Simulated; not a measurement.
# Ir3H2Y2, a composed functional: a self-consistent calculation at fixed positions

Program: an electronic-structure code (development build), plane waves with its own PAW datasets. The cell is a known structure type with other elements put in, at an estimated volume. It was generated, and needn't be a real material.

## Input

Lengths are in Å, energies in eV and positions fractional. Keys for the starting density, mixing and convergence are left out.

```yaml
crystal:
  lattice:
    - [3.628282, 0.0, 0.0]
    - [1.814141, -7.333818, 0.0]
    - [0.0, 0.0, -3.869102]
  atoms:
    - { symbol: Ir, position: [0.0, 0.0, 0.0] }
    - { symbol: H, position: [0.1048, 0.7904, 0.0] }
    - { symbol: H, position: [0.8952, 0.2096, 0.0] }
    - { symbol: Ir, position: [0.2175, 0.565, 0.0] }
    - { symbol: Ir, position: [0.7825, 0.435, 0.0] }
    - { symbol: "Y", position: [0.36452, 0.27096, 0.5] }
    - { symbol: "Y", position: [0.63548, 0.72904, 0.5] }
kpoints:
  mp_grid: { grid: [5, 3, 5], shift: [0.5, 0.0, 0.5] }
magnetization:
  spin_polarized: false
scf:
  occupations: { method: fermi_dirac }
  lower_state_search: "off"
hamiltonian:
  pseudopotentials: { kind: paw }
  xc: { exchange: { rpw86: 0.73, slater: 0.27 }, correlation: pbe }
basis:
  ecutwfc: 420
```

## Result

- Free energy: -43383.0864 eV per cell, -6197.5838 eV per atom (its zero depends on the PAW datasets)
- Energy extrapolated to zero smearing: -43383.0297 eV per cell
- Valence electrons: 75
- k-points at the start of the run: 24
- Spin: not polarised

Electrons near each atom are the smooth valence density's integral over a sphere (radii in Å: Ir 1.40, H 0.66, Y 1.40). The spheres may overlap, only waves up to 11 Å⁻¹ are summed, and the values aren't ionic charges.

| Atom | Electrons |
|---|---|
| Ir 1 | 16.12 |
| H 2 | 0.90 |
| H 3 | 0.90 |
| Ir 4 | 17.67 |
| Ir 5 | 17.67 |
| Y 6 | 9.01 |
| Y 7 | 9.01 |

Long-wave Fourier components of the smooth valence density, as its integral over the cell times exp(-iG·r), in electrons:

| h k l | d, Å | Re | Im |
|---|---|---|---|
| 0 1 0 | 7.334 | -14.8 | 0.00 |
| 0 0 1 | 3.869 | 24.5 | 0.00 |
| 0 2 0 | 3.667 | 14.3 | 0.00 |
| 1 0 0 | 3.522 | 9.08 | 0.00 |
| 1 1 0 | 3.522 | 9.08 | 0.00 |
| 0 1 1 | 3.422 | -7.28 | 0.00 |
| 0 1 -1 | 3.422 | -7.28 | 0.00 |
| 1 2 0 | 2.914 | 6.50 | 0.00 |
| 1 -1 0 | 2.914 | 6.51 | 0.00 |
| 0 2 1 | 2.662 | 28.4 | 0.00 |
| 0 2 -1 | 2.662 | 28.4 | 0.00 |
| 1 0 1 | 2.605 | 18.5 | 0.00 |
| 1 0 -1 | 2.605 | 18.5 | 0.00 |
| 1 1 1 | 2.605 | 18.5 | 0.00 |

This state isn't known to be the ground state.
